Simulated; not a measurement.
# Ba2O4W2Sb2, PBE: a self-consistent calculation at fixed positions

Program: an electronic-structure code (development build), plane waves with its own PAW datasets. The cell is a known structure type with other elements put in, then strained and with its atoms displaced. It was generated, and needn't be a real material.

## Input

Lengths are in Å, energies in eV and positions fractional. Keys for the starting density, mixing and convergence are left out.

```yaml
crystal:
  lattice:
    - [5.643108, -0.125442, -0.039273]
    - [2.958738, -6.108509, -0.012999]
    - [0.037024, 0.005722, -5.290535]
  atoms:
    - { symbol: Ba, position: [0.875313, 0.246842, 0.748716] }
    - { symbol: Ba, position: [0.134875, 0.728295, 0.244196] }
    - { symbol: O, position: [0.27387, 0.989331, 0.00595] }
    - { symbol: O, position: [0.726141, 0.986681, 0.506432] }
    - { symbol: O, position: [0.701715, 0.010715, 0.989464] }
    - { symbol: O, position: [0.289317, 0.984774, 0.492885] }
    - { symbol: W, position: [0.2513, 0.492317, 0.759606] }
    - { symbol: W, position: [0.751946, 0.487006, 0.264971] }
    - { symbol: Sb, position: [0.571232, 0.848619, 0.752206] }
    - { symbol: Sb, position: [0.434827, 0.157067, 0.236441] }
kpoints:
  mp_grid: { grid: [4, 3, 4], shift: [0.5, 0.5, 0.0] }
magnetization:
  spin_polarized: false
scf:
  occupations: { method: fermi_dirac }
  lower_state_search: "off"
hamiltonian:
  pseudopotentials: { kind: paw }
  xc: pbe
basis:
  ecutwfc: 420
```

## Result

- Free energy: -47895.2293 eV per cell, -4789.5229 eV per atom (its zero depends on the PAW datasets)
- Energy extrapolated to zero smearing: -47895.0042 eV per cell
- Valence electrons: 102
- k-points at the start of the run: 24
- Spin: not polarised

Electrons near each atom are the smooth valence density's integral over a sphere (radii in Å: Ba 1.40, O 0.95, W 1.40, Sb 1.40). The spheres may overlap, only waves up to 11 Å⁻¹ are summed, and the values aren't ionic charges.

| Atom | Electrons |
|---|---|
| Ba 1 | 7.58 |
| Ba 2 | 7.57 |
| O 3 | 5.74 |
| O 4 | 5.75 |
| O 5 | 5.84 |
| O 6 | 5.72 |
| W 7 | 12.11 |
| W 8 | 12.10 |
| Sb 9 | 13.54 |
| Sb 10 | 13.43 |

Long-wave Fourier components of the smooth valence density, as its integral over the cell times exp(-iG·r), in electrons:

| h k l | d, Å | Re | Im |
|---|---|---|---|
| 0 1 0 | 6.041 | 12.4 | -0.85 |
| 0 0 1 | 5.290 | 0.99 | 0.21 |
| 1 1 0 | 5.200 | -14.9 | 0.96 |
| 1 0 0 | 5.024 | -17.2 | 0.00 |
| 0 1 -1 | 3.985 | 8.29 | -2.49 |
| 0 1 1 | 3.975 | -6.60 | -0.03 |
| 1 1 1 | 3.730 | -1.72 | 0.75 |
| 1 1 -1 | 3.687 | 0.70 | 3.02 |
| 1 0 1 | 3.668 | 0.26 | -1.97 |
| 1 0 -1 | 3.618 | -2.48 | -2.22 |
| 1 2 0 | 3.349 | -10.4 | -1.12 |
| 1 -1 0 | 3.210 | -13.7 | 0.71 |
| 0 2 0 | 3.021 | 19.1 | 2.70 |
| 1 2 1 | 2.838 | 34.0 | 0.87 |

This state isn't known to be the ground state.
